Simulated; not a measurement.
# NaCrSe2, a composed functional: a self-consistent calculation at fixed positions

Program: an electronic-structure code (development build), plane waves with its own PAW datasets. The cell is strained, with displaced atoms. It was generated, and needn't be a real material.

## Input

Lengths are in Å, energies in eV and positions fractional. Keys for the starting density, mixing and convergence are left out.

```yaml
crystal:
  lattice:
    - [1.883213, 3.285822, -0.015079]
    - [-1.914684, 3.303992, 0.003959]
    - [-0.023918, -2.208208, 6.865292]
  atoms:
    - { symbol: Na, position: [0.484463, 0.514871, 0.500115] }
    - { symbol: Cr, position: [0.97664, 0.998263, 0.994832], spin: 3.0 }
    - { symbol: Se, position: [0.270059, 0.253312, 0.794186] }
    - { symbol: Se, position: [0.736428, 0.722875, 0.204892] }
kpoints:
  mp_grid: { grid: [3, 3, 2], shift: [0, 0, 0] }
magnetization:
  spin_polarized: true
scf:
  occupations: { method: cold, width: 0.2017 }
hamiltonian:
  pseudopotentials: { kind: paw }
  xc:
    exchange: pbe
    correlation: pbe
    exx: { coeff: 0.171, omega: 0.322 }
basis:
  ecutwfc: 420
```

## Result

The hybrid ran on the mesh above. Its free energy and density were then corrected to a 6×6×3 mesh, by adding the change that a PBE run showed between the two meshes.

- Free energy: -15807.4276 eV per cell, -3951.8569 eV per atom (its zero depends on the PAW datasets)
- Valence electrons: 55
- k-points at the start of the run: 10
- Spin: collinear
- Total spin moment of the cell: about 3.0 μB

Electrons near each atom are the smooth valence density's integral over a sphere (radii in Å: Na 1.40, Cr 1.40, Se 1.40). The spheres may overlap, only waves up to 11 Å⁻¹ are summed, and the values aren't ionic charges. The spin moments are the program's own, from other spheres that don't overlap.

| Atom | Electrons | Spin moment, μB |
|---|---|---|
| Na 1 | 8.27 | -0.01 |
| Cr 2 | 13.08 | 3.02 |
| Se 3 | 15.15 | -0.13 |
| Se 4 | 15.12 | -0.14 |

Long-wave Fourier components of the smooth valence density, as the integral over the cell of the density times exp(-iG·r), in electrons:

| h k l | d, Å | Re | Im |
|---|---|---|---|
| 0 0 1 | 6.861 | 12.6 | 0.43 |
| 0 0 2 | 3.431 | -3.04 | 0.53 |
| 0 1 0 | 3.266 | 0.79 | 0.59 |
| 1 1 -1 | 3.255 | 1.05 | 1.10 |
| 1 0 0 | 3.231 | 0.43 | 0.80 |
| 0 1 -1 | 3.139 | -5.74 | -2.44 |
| 1 1 0 | 3.135 | -5.77 | 0.34 |
| 1 0 -1 | 3.132 | -5.89 | 2.29 |
| 0 1 1 | 2.789 | 34.5 | 1.27 |
| 1 1 -2 | 2.779 | 34.6 | 1.80 |
| 1 0 1 | 2.751 | 34.0 | 1.87 |
| 1 0 -2 | 2.577 | -6.43 | 0.31 |
| 1 1 1 | 2.568 | -7.02 | 1.05 |
| 0 1 -2 | 2.568 | -6.57 | -0.49 |

This state isn't known to be the ground state. The atoms' spin moments are those before the correction to the finer mesh.
